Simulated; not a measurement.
# GeCu2Se4Cd, r2SCAN: a self-consistent calculation at fixed positions

Program: an electronic-structure code (development build), plane waves with its own PAW datasets. The cell matches entry 1531472 of the Crystallography Open Database, at 1.005 times its volume per atom.

## Input

Lengths are in Å, energies in eV and positions fractional. Keys for the starting density, mixing and convergence are left out.

```yaml
crystal:
  lattice:
    - [0.0, 5.758132, 0.0]
    - [5.758132, 0.0, 0.0]
    - [2.879066, 2.879066, -5.536199]
  atoms:
    - { symbol: Ge, position: [0.5, 0.5, 0.0] }
    - { symbol: Cu, position: [0.25, 0.75, 0.5] }
    - { symbol: Cu, position: [0.75, 0.25, 0.5] }
    - { symbol: Se, position: [0.4042, 0.4042, 0.7326] }
    - { symbol: Se, position: [0.5958, 0.1368, 0.2674] }
    - { symbol: Se, position: [0.8632, 0.8632, 0.7326] }
    - { symbol: Se, position: [0.1368, 0.5958, 0.2674] }
    - { symbol: Cd, position: [0.0, 0.0, 0.0] }
kpoints:
  mp_grid: { grid: [4, 4, 3], shift: [0.0, 0.0, 0.0] }
magnetization:
  spin_polarized: false
scf:
  occupations: { method: fermi_dirac }
  lower_state_search: "off"
hamiltonian:
  pseudopotentials: { kind: paw }
  xc: r2scan
basis:
  ecutwfc: 500
```

## Result

- Free energy: -47749.3916 eV per cell, -5968.6739 eV per atom (its zero depends on the PAW datasets)
- Energy extrapolated to zero smearing: -47749.3854 eV per cell
- Valence electrons: 136
- k-points at the start of the run: 17
- Spin: not polarised

Electrons near each atom are the smooth valence density's integral over a sphere (radii in Å: Ge 1.40, Cu 1.40, Se 1.40, Cd 1.40). The spheres may overlap, only waves up to 11 Å⁻¹ are summed, and the values aren't ionic charges.

| Atom | Electrons |
|---|---|
| Ge 1 | 13.04 |
| Cu 2 | 18.59 |
| Cu 3 | 18.59 |
| Se 4 | 15.16 |
| Se 5 | 15.17 |
| Se 6 | 15.17 |
| Se 7 | 15.17 |
| Cd 8 | 18.72 |

Long-wave Fourier components of the smooth valence density, as its integral over the cell times exp(-iG·r), in electrons:

| h k l | d, Å | Re | Im |
|---|---|---|---|
| 0 0 1 | 5.536 | -11.3 | 0.00 |
| 0 1 0 | 5.109 | 0.44 | 0.00 |
| 0 1 1 | 5.109 | 0.44 | 0.00 |
| 1 0 0 | 5.109 | 0.44 | 0.00 |
| 1 0 1 | 5.109 | 0.44 | 0.00 |
| 1 1 1 | 4.072 | -5.00 | 0.00 |
| 1 -1 0 | 4.072 | -5.00 | 0.00 |
| 1 1 0 | 3.280 | 54.4 | 45.0 |
| 1 1 2 | 3.280 | 54.4 | -45.0 |
| 1 -1 1 | 3.280 | 54.4 | 45.0 |
| 1 -1 -1 | 3.280 | 54.4 | -45.0 |
| 0 1 2 | 3.107 | 8.73 | 0.00 |
| 0 1 -1 | 3.107 | 8.73 | 0.00 |
| 1 0 2 | 3.107 | 8.73 | 0.00 |

This state isn't known to be the ground state.
